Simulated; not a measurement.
# VO3Sr, PBEsol +U with spin-orbit coupling: a self-consistent calculation at fixed positions

Program: an electronic-structure code (development build), plane waves with its own PAW datasets. The cell is a known structure type with other elements put in, at an estimated volume. It was generated, and needn't be a real material.

## Input

Lengths are in Å, energies in eV and positions fractional. Keys for the starting density, mixing and convergence are left out.

```yaml
crystal:
  lattice:
    - [3.9740388, 0.0, 0.0]
    - [0.0, 3.9740388, 0.0]
    - [0.0, 0.0, 3.9740388]
  atoms:
    - { symbol: V, position: [0.0, 0.0, 0.0] }
    - { symbol: O, position: [0.5, 0.0, 0.0] }
    - { symbol: O, position: [0.0, 0.5, 0.0] }
    - { symbol: O, position: [0.0, 0.0, 0.5] }
    - { symbol: Sr, position: [0.5, 0.5, 0.5] }
kpoints:
  mp_grid: { grid: [5, 5, 5], shift: [0.5, 0.5, 0.5] }
magnetization:
  noncollinear: true
  spin_orbit: true
scf:
  occupations: { method: fermi_dirac }
hamiltonian:
  pseudopotentials: { kind: paw_fr }
  xc: pbesol
  hubbard:
    projectors: all-electron-ortho-atomic
    sites: [{ species: V, l: d, u_eff: 7.27 }]
basis:
  ecutwfc: 420
```

## Result

- Free energy: -8059.6770 eV per cell, -1611.9354 eV per atom (its zero depends on the PAW datasets)
- Energy extrapolated to zero smearing: -8059.6437 eV per cell
- Valence electrons: 41
- k-points at the start of the run: 63 (the crystal's symmetry wasn't imposed)
- Spin: spinor wavefunctions, with every site's spin moment under 0.01 μB

Electrons near each atom are the smooth valence density's integral over a sphere (radii in Å: V 1.40, O 0.95, Sr 1.40). The spheres may overlap, only waves up to 11 Å⁻¹ are summed, and the values aren't ionic charges.

| Atom | Electrons |
|---|---|
| V 1 | 12.80 |
| O 2 | 5.67 |
| O 3 | 5.67 |
| O 4 | 5.67 |
| Sr 5 | 8.02 |

Eigenvalues of the Hubbard occupation matrices (spin and orbital together):

- V 1 3d: 0.13 0.13 0.13 0.13 0.28 0.28 0.28 0.28 0.75 0.75

Long-wave Fourier components of the smooth valence density, as its integral over the cell times exp(-iG·r), in electrons:

| h k l | d, Å | Re | Im |
|---|---|---|---|
| 0 0 1 | 3.974 | 8.61 | 0.00 |
| 0 1 0 | 3.974 | 8.62 | 0.00 |
| 1 0 0 | 3.974 | 8.61 | 0.00 |
| 0 1 1 | 2.810 | 7.66 | 0.00 |
| 0 1 -1 | 2.810 | 7.66 | 0.00 |
| 1 0 1 | 2.810 | 7.65 | 0.00 |
| 1 0 -1 | 2.810 | 7.65 | 0.00 |
| 1 1 0 | 2.810 | 7.66 | 0.00 |
| 1 -1 0 | 2.810 | 7.66 | 0.00 |
| 1 1 1 | 2.294 | -7.35 | 0.00 |
| 1 1 -1 | 2.294 | -7.35 | 0.00 |
| 1 -1 1 | 2.294 | -7.35 | 0.00 |
| 1 -1 -1 | 2.294 | -7.35 | 0.00 |
| 0 0 2 | 1.987 | 16.7 | 0.00 |

A later search on this cell and these settings reached a state 163 meV per atom lower, so the state above isn't the ground state.
